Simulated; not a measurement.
# CoO2Cl, LDA: a self-consistent calculation at fixed positions

Program: an electronic-structure code (development build), plane waves with its own PAW datasets. The cell is a known structure type with other elements put in, at an estimated volume. It was generated, and needn't be a real material.

## Input

Lengths are in Å, energies in eV and positions fractional. Keys for the starting density, mixing and convergence are left out.

```yaml
crystal:
  lattice:
    - [3.316228, 0.0, 0.0]
    - [-1.658114, 2.87194, 0.0]
    - [-1.658114, 0.957309, 5.098605]
  atoms:
    - { symbol: Co, position: [0.0, 0.0, 0.0] }
    - { symbol: O, position: [0.4051, 0.5949, 0.2153] }
    - { symbol: O, position: [0.5949, 0.4051, 0.7847] }
    - { symbol: Cl, position: [0.5, 0.5, 0.5] }
kpoints:
  mp_grid: { grid: [6, 6, 4], shift: [0.5, 0.5, 0.0] }
magnetization:
  spin_polarized: false
scf:
  occupations: { method: cold, width: 0.0113 }
  lower_state_search: "off"
hamiltonian:
  pseudopotentials: { kind: paw }
  xc: lda
basis:
  ecutwfc: 420
```

## Result

- Free energy: -7209.0957 eV per cell, -1802.2739 eV per atom (its zero depends on the PAW datasets)
- Energy extrapolated to zero smearing: -7209.0958 eV per cell
- Valence electrons: 36
- k-points at the start of the run: 45
- Spin: not polarised

Electrons near each atom are the smooth valence density's integral over a sphere (radii in Å: Co 1.39, O 0.95, Cl 1.28). The spheres may overlap, only waves up to 11 Å⁻¹ are summed, and the values aren't ionic charges.

| Atom | Electrons |
|---|---|
| Co 1 | 16.28 |
| O 2 | 5.92 |
| O 3 | 5.92 |
| Cl 4 | 8.58 |

Long-wave Fourier components of the smooth valence density, as its integral over the cell times exp(-iG·r), in electrons:

| h k l | d, Å | Re | Im |
|---|---|---|---|
| 0 0 1 | 5.099 | 12.0 | 0.00 |
| 0 1 0 | 2.823 | 2.23 | 0.00 |
| 1 0 0 | 2.823 | 2.23 | 0.00 |
| 1 -1 -1 | 2.823 | 2.22 | 0.00 |
| 0 1 1 | 2.689 | 17.6 | 0.00 |
| 1 0 -1 | 2.689 | 17.6 | 0.00 |
| 1 -1 0 | 2.689 | 17.6 | 0.00 |
| 0 0 2 | 2.549 | 7.31 | 0.00 |
| 1 0 1 | 2.296 | 7.67 | 0.00 |
| 0 1 -1 | 2.296 | 7.67 | 0.00 |
| 1 -1 -2 | 2.296 | 7.67 | 0.00 |
| 0 1 2 | 2.094 | 14.6 | 0.00 |
| 1 0 -2 | 2.094 | 14.6 | 0.00 |
| 1 -1 1 | 2.094 | 14.6 | 0.00 |

This state isn't known to be the ground state.
